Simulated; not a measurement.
# SrB4AlAsO4, r2SCAN: a self-consistent calculation at fixed positions

Program: an electronic-structure code (development build), plane waves with its own PAW datasets. The cell is a stack of two films. It was generated, and needn't be a real material.

## Input

Lengths are in Å, energies in eV and positions fractional. Keys for the starting density, mixing and convergence are left out.

```yaml
crystal:
  lattice:
    - [5.191301, -0.160182, -0.116958]
    - [2.010395, -3.878534, -0.066078]
    - [-0.190404, 0.049849, 8.105374]
  atoms:
    - { symbol: Sr, position: [0.215162, 0.224115, 0.269951] }
    - { symbol: B, position: [0.635945, 0.487663, 0.160026] }
    - { symbol: B, position: [0.794133, 0.920094, 0.365444] }
    - { symbol: B, position: [0.26692, 0.691294, 0.024551] }
    - { symbol: B, position: [0.874397, 0.881366, 0.114398] }
    - { symbol: Al, position: [0.579467, 0.222473, 0.715275] }
    - { symbol: As, position: [0.921793, 0.56575, 0.581859] }
    - { symbol: O, position: [0.016895, 0.113485, 0.651509] }
    - { symbol: O, position: [0.363636, 0.484698, 0.507536] }
    - { symbol: O, position: [0.313918, 0.480169, 0.891102] }
    - { symbol: O, position: [0.644959, 0.813155, 0.79803] }
kpoints:
  mp_grid: { grid: [4, 5, 3], shift: [0.5, 0.5, 0.5] }
magnetization:
  spin_polarized: false
scf:
  occupations: { method: gaussian, width: 0.011 }
  lower_state_search: "off"
hamiltonian:
  pseudopotentials: { kind: paw }
  xc: r2scan
basis:
  ecutwfc: 500
```

## Result

- Free energy: -11852.0066 eV per cell, -1077.4551 eV per atom (its zero depends on the PAW datasets)
- Energy extrapolated to zero smearing: -11852.0066 eV per cell
- Valence electrons: 64
- k-points at the start of the run: 30
- Spin: not polarised

Electrons near each atom are the smooth valence density's integral over a sphere (radii in Å: Sr 1.40, B 1.15, Al 1.40, As 1.40, O 0.95). The spheres may overlap, only waves up to 11 Å⁻¹ are summed, and the values aren't ionic charges.

| Atom | Electrons |
|---|---|
| Sr 1 | 8.12 |
| B 2 | 2.26 |
| B 3 | 2.32 |
| B 4 | 3.54 |
| B 5 | 2.33 |
| Al 6 | 2.67 |
| As 7 | 14.11 |
| O 8 | 5.57 |
| O 9 | 5.53 |
| O 10 | 5.84 |
| O 11 | 5.58 |

Long-wave Fourier components of the smooth valence density, as its integral over the cell times exp(-iG·r), in electrons:

| h k l | d, Å | Re | Im |
|---|---|---|---|
| 0 0 1 | 8.099 | -12.3 | 8.31 |
| 1 0 0 | 4.533 | 7.96 | -2.54 |
| 0 0 2 | 4.049 | 0.15 | -8.41 |
| 1 1 0 | 4.046 | -11.3 | 4.68 |
| 1 0 -1 | 4.017 | -4.84 | -5.87 |
| 1 0 1 | 3.897 | -17.0 | -1.10 |
| 0 1 0 | 3.814 | -13.0 | 1.86 |
| 1 1 -1 | 3.683 | 7.50 | 4.07 |
| 1 1 1 | 3.560 | 7.37 | 0.15 |
| 0 1 -1 | 3.465 | 13.2 | 6.17 |
| 0 1 1 | 3.437 | -0.13 | -2.54 |
| 1 0 -2 | 3.074 | -5.02 | 12.2 |
| 1 0 2 | 2.968 | 8.10 | -15.8 |
| 1 1 -2 | 2.925 | 12.0 | 6.85 |

This state isn't known to be the ground state.
